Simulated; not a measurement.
# DyO6ReBa2, PBE: a self-consistent calculation at fixed positions

Program: an electronic-structure code (development build), plane waves with its own PAW datasets. The cell is strained, with displaced atoms. It was generated, and needn't be a real material.

## Input

Lengths are in Å, energies in eV and positions fractional. Keys for the starting density, mixing and convergence are left out.

```yaml
crystal:
  lattice:
    - [0.062841, 4.272024, 4.281057]
    - [4.278113, 0.032291, 4.311606]
    - [4.285156, 4.309616, 0.025248]
  atoms:
    - { symbol: Dy, position: [0.463598, 0.541112, 0.478326] }
    - { symbol: O, position: [0.830335, 0.199174, 0.20074] }
    - { symbol: O, position: [0.205794, 0.764874, 0.279473] }
    - { symbol: O, position: [0.265131, 0.76335, 0.712688] }
    - { symbol: O, position: [0.699101, 0.24405, 0.773525] }
    - { symbol: O, position: [0.255564, 0.267991, 0.690402] }
    - { symbol: O, position: [0.773421, 0.755765, 0.240181] }
    - { symbol: Re, position: [0.969933, 0.992241, 0.009499] }
    - { symbol: Ba, position: [0.242434, 0.21585, 0.264104] }
    - { symbol: Ba, position: [0.818728, 0.744707, 0.712346] }
kpoints:
  mp_grid: { grid: [4, 4, 4], shift: [0.5, 0.0, 0.0] }
magnetization:
  spin_polarized: false
scf:
  occupations: { method: fermi_dirac }
  lower_state_search: "off"
hamiltonian:
  pseudopotentials: { kind: paw }
  xc: pbe
basis:
  ecutwfc: 420
```

## Result

- Free energy: -36780.7724 eV per cell, -3678.0772 eV per atom (its zero depends on the PAW datasets)
- Energy extrapolated to zero smearing: -36780.3868 eV per cell
- Valence electrons: 91
- k-points at the start of the run: 32
- Spin: not polarised

Electrons near each atom are the smooth valence density's integral over a sphere (radii in Å: Dy 1.40, O 0.95, Re 1.40, Ba 1.40). The spheres may overlap, only waves up to 11 Å⁻¹ are summed, and the values aren't ionic charges.

| Atom | Electrons |
|---|---|
| Dy 1 | 18.69 |
| O 2 | 5.80 |
| O 3 | 5.75 |
| O 4 | 5.71 |
| O 5 | 5.58 |
| O 6 | 5.62 |
| O 7 | 5.73 |
| Re 8 | 14.22 |
| Ba 9 | 7.38 |
| Ba 10 | 7.42 |

Long-wave Fourier components of the smooth valence density, as its integral over the cell times exp(-iG·r), in electrons:

| h k l | d, Å | Re | Im |
|---|---|---|---|
| 1 1 1 | 4.976 | -5.96 | 0.30 |
| 0 0 1 | 4.937 | -8.35 | -3.05 |
| 0 1 0 | 4.926 | -0.69 | 5.11 |
| 1 0 0 | 4.879 | 0.78 | -3.09 |
| 1 1 0 | 4.283 | 25.4 | 5.46 |
| 1 0 1 | 4.274 | 24.0 | 7.87 |
| 0 1 1 | 4.250 | 26.4 | -8.63 |
| 1 1 2 | 3.039 | 18.3 | 4.28 |
| 1 2 1 | 3.037 | 18.6 | -0.18 |
| 0 1 -1 | 3.028 | 17.9 | -3.77 |
| 2 1 1 | 3.023 | 17.4 | 0.86 |
| 1 0 -1 | 2.997 | 18.7 | 13.1 |
| 1 -1 0 | 2.989 | 18.3 | 5.26 |
| 2 2 1 | 2.593 | -5.33 | 1.38 |

This state isn't known to be the ground state.
